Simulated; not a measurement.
# Li3Mg3Nd3, r2SCAN: a self-consistent calculation at fixed positions

Program: an electronic-structure code (development build), plane waves with its own PAW datasets. The cell is a known structure type with other elements put in, at an estimated volume. It was generated, and needn't be a real material.

## Input

Lengths are in Å, energies in eV and positions fractional. Keys for the starting density, mixing and convergence are left out.

```yaml
crystal:
  lattice:
    - [3.625679, 6.279857, 0.0]
    - [-3.625679, 6.279857, 0.0]
    - [0.0, 0.0, 4.393287]
  atoms:
    - { symbol: Li, position: [0.6667, 0.6666, 0.5] }
    - { symbol: Li, position: [0.3333, 0.3334, 0.5] }
    - { symbol: Mg, position: [0.7558, 0.2442, 0.5] }
    - { symbol: Mg, position: [0.2442, 0.0, 0.5] }
    - { symbol: Mg, position: [0.0, 0.7558, 0.5] }
    - { symbol: Li, position: [0.0, 0.0, 0.0] }
    - { symbol: Nd, position: [0.42356, 0.57644, 0.0] }
    - { symbol: Nd, position: [0.57644, 0.0, 0.0] }
    - { symbol: Nd, position: [0.0, 0.42356, 0.0] }
kpoints:
  mp_grid: { grid: [3, 3, 4], shift: [0.0, 0.0, 0.5] }
magnetization:
  spin_polarized: false
scf:
  occupations: { method: fermi_dirac }
  lower_state_search: standard
hamiltonian:
  pseudopotentials: { kind: paw }
  xc: r2scan
basis:
  ecutwfc: 500
```

## Result

- Free energy: -28420.3659 eV per cell, -3157.8184 eV per atom (its zero depends on the PAW datasets)
- Energy extrapolated to zero smearing: -28419.7779 eV per cell
- Valence electrons: 81
- k-points at the start of the run: 18 (the crystal's symmetry wasn't imposed)
- Spin: not polarised

Electrons near each atom are the smooth valence density's integral over a sphere (radii in Å: Li 1.40, Mg 1.40, Nd 1.40). The spheres may overlap, only waves up to 11 Å⁻¹ are summed, and the values aren't ionic charges.

| Atom | Electrons |
|---|---|
| Li 1 | 2.90 |
| Li 2 | 2.90 |
| Mg 3 | 9.02 |
| Mg 4 | 9.02 |
| Mg 5 | 9.02 |
| Li 6 | 2.86 |
| Nd 7 | 11.54 |
| Nd 8 | 11.54 |
| Nd 9 | 11.54 |

Long-wave Fourier components of the smooth valence density, as its integral over the cell times exp(-iG·r), in electrons:

| h k l | d, Å | Re | Im |
|---|---|---|---|
| 0 1 0 | 6.280 | 0.83 | 0.00 |
| 1 0 0 | 6.280 | 0.84 | 0.00 |
| 1 1 0 | 6.280 | 0.84 | 0.00 |
| 0 0 1 | 4.393 | 1.18 | -0.04 |
| 1 -1 0 | 3.626 | -10.6 | -0.90 |
| 1 2 0 | 3.626 | -10.6 | -0.90 |
| 2 1 0 | 3.626 | -10.6 | 0.90 |
| 0 1 1 | 3.600 | -10.2 | 0.00 |
| 0 1 -1 | 3.600 | -10.2 | 0.00 |
| 1 0 1 | 3.600 | -10.2 | 0.00 |
| 1 0 -1 | 3.600 | -10.2 | 0.00 |
| 1 1 1 | 3.600 | -10.2 | 0.00 |
| 1 1 -1 | 3.600 | -10.2 | 0.00 |
| 0 2 0 | 3.140 | 7.53 | 0.00 |

This state isn't known to be the ground state.
